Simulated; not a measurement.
# Sb2Be2Na2, PBE: a self-consistent calculation at fixed positions

Program: an electronic-structure code (development build), plane waves with its own PAW datasets. The cell is strained, with displaced atoms. It was generated, and needn't be a real material.

## Input

Lengths are in Å, energies in eV and positions fractional. Keys for the starting density, mixing and convergence are left out.

```yaml
crystal:
  lattice:
    - [4.259803, -0.028141, 0.137953]
    - [-2.154273, 3.639471, -0.055007]
    - [0.310261, 0.036279, 9.447154]
  atoms:
    - { symbol: Sb, position: [0.329158, 0.6569, 0.246674] }
    - { symbol: Sb, position: [0.660425, 0.325996, 0.751845] }
    - { symbol: Be, position: [0.313519, 0.652853, 0.75766] }
    - { symbol: Be, position: [0.668611, 0.318617, 0.253644] }
    - { symbol: Na, position: [0.022138, 0.009059, 0.000148] }
    - { symbol: Na, position: [0.999409, 0.997698, 0.497442] }
kpoints:
  mp_grid: { grid: [5, 5, 2], shift: [0.0, 0.0, 0.5] }
magnetization:
  spin_polarized: false
scf:
  occupations: { method: fermi_dirac }
  lower_state_search: "off"
hamiltonian:
  pseudopotentials: { kind: paw }
  xc: pbe
basis:
  ecutwfc: 420
```

## Result

- Free energy: -16128.3017 eV per cell, -2688.0503 eV per atom (its zero depends on the PAW datasets)
- Energy extrapolated to zero smearing: -16128.3009 eV per cell
- Valence electrons: 52
- k-points at the start of the run: 25
- Spin: not polarised

Electrons near each atom are the smooth valence density's integral over a sphere (radii in Å: Sb 1.40, Be 1.31, Na 1.40). The spheres may overlap, only waves up to 11 Å⁻¹ are summed, and the values aren't ionic charges.

| Atom | Electrons |
|---|---|
| Sb 1 | 13.28 |
| Sb 2 | 13.27 |
| Be 3 | 1.76 |
| Be 4 | 1.76 |
| Na 5 | 8.21 |
| Na 6 | 8.20 |

Long-wave Fourier components of the smooth valence density, as the integral over the cell of the density times exp(-iG·r), in electrons:

| h k l | d, Å | Re | Im |
|---|---|---|---|
| 0 0 1 | 9.432 | 0.51 | -0.14 |
| 0 0 2 | 4.716 | -10.8 | 0.19 |
| 1 -1 0 | 3.690 | 3.15 | -0.42 |
| 1 0 0 | 3.646 | 3.00 | -1.35 |
| 0 1 0 | 3.625 | 2.99 | -0.94 |
| 1 -1 1 | 3.499 | 16.1 | -0.82 |
| 1 0 1 | 3.472 | -16.1 | -1.74 |
| 0 1 1 | 3.393 | 15.5 | 0.29 |
| 1 -1 -1 | 3.377 | -16.1 | 0.06 |
| 0 1 -1 | 3.374 | -15.8 | -1.07 |
| 1 0 -1 | 3.334 | 15.3 | -0.51 |
| 0 0 3 | 3.144 | -0.94 | -0.35 |
| 1 -1 2 | 2.983 | 22.9 | -0.57 |
| 1 0 2 | 2.973 | 22.1 | -0.34 |

This state isn't known to be the ground state.
